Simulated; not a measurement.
# RbEuCl3, BLYP: a self-consistent calculation at fixed positions

Program: an electronic-structure code (development build), plane waves with its own PAW datasets. The cell is a known structure type with other elements put in, at an estimated volume. It was generated, and needn't be a real material.

## Input

Lengths are in Å, energies in eV and positions fractional. Keys for the starting density, mixing and convergence are left out.

```yaml
crystal:
  lattice:
    - [5.545357, 0.0, 0.0]
    - [0.0, 5.545357, 0.0]
    - [0.0, 0.0, 5.57612]
  atoms:
    - { symbol: Rb, position: [0.0, 0.0, 0.0] }
    - { symbol: Eu, position: [0.5, 0.5, 0.512] }
    - { symbol: Cl, position: [0.5, 0.5, 0.974] }
    - { symbol: Cl, position: [0.0, 0.5, 0.5] }
    - { symbol: Cl, position: [0.5, 0.0, 0.5] }
kpoints:
  mp_grid: { grid: [3, 3, 3], shift: [0.5, 0.5, 0.0] }
magnetization:
  spin_polarized: false
scf:
  occupations: { method: fermi_dirac }
  lower_state_search: "off"
hamiltonian:
  pseudopotentials: { kind: paw }
  xc: blyp
basis:
  ecutwfc: 420
```

## Result

- Free energy: -15325.3299 eV per cell, -3065.0660 eV per atom (its zero depends on the PAW datasets)
- Energy extrapolated to zero smearing: -15325.0892 eV per cell
- Valence electrons: 47
- k-points at the start of the run: 6
- Spin: not polarised

Electrons near each atom are the smooth valence density's integral over a sphere (radii in Å: Rb 1.40, Eu 1.40, Cl 1.28). The spheres may overlap, only waves up to 11 Å⁻¹ are summed, and the values aren't ionic charges.

| Atom | Electrons |
|---|---|
| Rb 1 | 7.41 |
| Eu 2 | 14.86 |
| Cl 3 | 6.27 |
| Cl 4 | 6.25 |
| Cl 5 | 6.25 |

Long-wave Fourier components of the smooth valence density, as its integral over the cell times exp(-iG·r), in electrons:

| h k l | d, Å | Re | Im |
|---|---|---|---|
| 0 0 1 | 5.576 | -13.0 | 2.02 |
| 0 1 0 | 5.545 | -12.9 | 0.00 |
| 1 0 0 | 5.545 | -12.9 | 0.00 |
| 0 1 1 | 3.932 | 12.5 | -1.69 |
| 0 1 -1 | 3.932 | 12.5 | 1.69 |
| 1 0 1 | 3.932 | 12.5 | -1.69 |
| 1 0 -1 | 3.932 | 12.5 | 1.69 |
| 1 1 0 | 3.921 | 12.5 | 0.00 |
| 1 -1 0 | 3.921 | 12.5 | 0.00 |
| 1 1 1 | 3.208 | 5.83 | 1.43 |
| 1 1 -1 | 3.208 | 5.83 | -1.43 |
| 1 -1 1 | 3.208 | 5.83 | 1.43 |
| 1 -1 -1 | 3.208 | 5.83 | -1.43 |
| 0 0 2 | 2.788 | 22.2 | -0.32 |

A later search on this cell and these settings reached a state 12 meV per atom lower, so the state above isn't the ground state.
